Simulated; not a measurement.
# Rb2F6Sb, r2SCAN: a self-consistent calculation at fixed positions

Program: an electronic-structure code (development build), plane waves with its own PAW datasets. The cell is a slab in vacuum. It was generated, and needn't be a real material.

## Input

Lengths are in Å, energies in eV and positions fractional. Keys for the starting density, mixing and convergence are left out.

```yaml
crystal:
  lattice:
    - [5.740408, 0.0, 0.0]
    - [-2.889895, -4.95554, 0.0]
    - [0.0, 0.0, 19.7731294]
  atoms:
    - { symbol: Rb, position: [0.665618, 0.346854, 0.42987632] }
    - { symbol: Rb, position: [0.335632, 0.678648, 0.57012369] }
    - { symbol: F, position: [0.860675, 0.146041, 0.55624842] }
    - { symbol: F, position: [0.287692, 0.149556, 0.54979582] }
    - { symbol: F, position: [0.857758, 0.694192, 0.56009527] }
    - { symbol: F, position: [0.163759, 0.870529, 0.45132103] }
    - { symbol: F, position: [0.147466, 0.287687, 0.4465993] }
    - { symbol: F, position: [0.724586, 0.863299, 0.44801044] }
    - { symbol: Sb, position: [0.995136, 0.978712, 0.49230738] }
kpoints:
  mp_grid: { grid: [4, 4, 1], shift: [0.5, 0.0, 0.0] }
magnetization:
  spin_polarized: false
scf:
  occupations: { method: fermi_dirac }
  lower_state_search: "off"
hamiltonian:
  pseudopotentials: { kind: paw }
  xc: r2scan
efield:
  axis: 3
  dipole_correction: true
basis:
  ecutwfc: 500
```

## Result

- Free energy: -17913.2331 eV per cell, -1990.3592 eV per atom (its zero depends on the PAW datasets)
- Energy extrapolated to zero smearing: -17913.2025 eV per cell
- Valence electrons: 75
- k-points at the start of the run: 8
- Spin: not polarised

Electrons near each atom are the smooth valence density's integral over a sphere (radii in Å: Rb 1.40, F 0.96, Sb 1.40). The spheres may overlap, only waves up to 11 Å⁻¹ are summed, and the values aren't ionic charges.

| Atom | Electrons |
|---|---|
| Rb 1 | 7.47 |
| Rb 2 | 7.47 |
| F 3 | 6.78 |
| F 4 | 6.84 |
| F 5 | 6.78 |
| F 6 | 7.04 |
| F 7 | 6.88 |
| F 8 | 7.04 |
| Sb 9 | 16.70 |

Long-wave Fourier components of the smooth valence density, as its integral over the cell times exp(-iG·r), in electrons:

| h k l | d, Å | Re | Im |
|---|---|---|---|
| 0 0 1 | 19.773 | -70.0 | -0.22 |
| 0 0 2 | 9.887 | 56.5 | 0.41 |
| 0 0 3 | 6.591 | -37.8 | -0.78 |
| 1 -1 0 | 4.976 | 18.0 | -2.11 |
| 1 0 0 | 4.959 | 18.0 | -0.19 |
| 0 1 0 | 4.955 | 17.7 | 0.99 |
| 0 0 4 | 4.943 | 17.7 | 1.53 |
| 1 -1 1 | 4.825 | -19.6 | 1.02 |
| 1 -1 -1 | 4.825 | -15.8 | 3.08 |
| 1 0 1 | 4.810 | -16.1 | 0.32 |
| 1 0 -1 | 4.810 | -19.2 | 0.38 |
| 0 1 1 | 4.807 | -20.0 | -1.57 |
| 0 1 -1 | 4.807 | -15.1 | -0.32 |
| 1 -1 2 | 4.445 | 19.9 | 0.02 |

This state isn't known to be the ground state.
